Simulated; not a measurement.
# Cl4Be2, r2SCAN: a self-consistent calculation at fixed positions

Program: an electronic-structure code (development build), plane waves with its own PAW datasets. The cell is a known structure type with other elements put in, then strained and with its atoms displaced. It was generated, and needn't be a real material.

## Input

Lengths are in Å, energies in eV and positions fractional. Keys for the starting density, mixing and convergence are left out.

```yaml
crystal:
  lattice:
    - [0.02534, 0.170639, 5.392856]
    - [5.222912, 0.039784, 0.025459]
    - [2.635952, 4.967349, -2.523542]
  atoms:
    - { symbol: Cl, position: [0.113086, 0.116541, 0.220043] }
    - { symbol: Cl, position: [0.881358, 0.89673, 0.77821] }
    - { symbol: Cl, position: [0.383802, 0.325308, 0.762693] }
    - { symbol: Cl, position: [0.613163, 0.679047, 0.236863] }
    - { symbol: Be, position: [0.255621, 0.994509, 0.99428] }
    - { symbol: Be, position: [0.743268, 0.985937, 0.99314] }
kpoints:
  mp_grid: { grid: [4, 4, 4], shift: [0.0, 0.5, 0.5] }
magnetization:
  spin_polarized: false
scf:
  occupations: { method: fermi_dirac }
  lower_state_search: "off"
hamiltonian:
  pseudopotentials: { kind: paw }
  xc: r2scan
basis:
  ecutwfc: 500
```

## Result

- Free energy: -4530.2673 eV per cell, -755.0446 eV per atom (its zero depends on the PAW datasets)
- Energy extrapolated to zero smearing: -4530.2673 eV per cell
- Valence electrons: 32
- k-points at the start of the run: 32
- Spin: not polarised

Electrons near each atom are the smooth valence density's integral over a sphere (radii in Å: Cl 1.28, Be 1.31). The spheres may overlap, only waves up to 11 Å⁻¹ are summed, and the values aren't ionic charges.

| Atom | Electrons |
|---|---|
| Cl 1 | 6.25 |
| Cl 2 | 6.31 |
| Cl 3 | 6.29 |
| Cl 4 | 6.31 |
| Be 5 | 2.21 |
| Be 6 | 2.33 |

Long-wave Fourier components of the smooth valence density, as the integral over the cell of the density times exp(-iG·r), in electrons:

| h k l | d, Å | Re | Im |
|---|---|---|---|
| 0 0 1 | 5.025 | 5.17 | 0.07 |
| 1 0 0 | 4.876 | -0.13 | 0.04 |
| 0 1 1 | 4.662 | 5.91 | 0.23 |
| 1 0 -1 | 4.626 | 0.70 | 0.08 |
| 0 1 0 | 4.607 | 5.46 | -0.21 |
| 1 1 0 | 3.765 | -1.11 | -0.03 |
| 1 -1 -1 | 3.732 | -0.74 | 0.06 |
| 1 1 1 | 3.096 | -14.2 | 0.14 |
| 1 -1 0 | 3.045 | 13.7 | 0.58 |
| 1 -1 -2 | 2.949 | -12.9 | -0.44 |
| 1 1 -1 | 2.937 | 13.1 | -0.22 |
| 1 0 1 | 2.929 | 0.46 | 0.01 |
| 0 1 2 | 2.838 | -1.67 | 0.30 |
| 0 1 -1 | 2.801 | -0.47 | -0.11 |

This state isn't known to be the ground state.
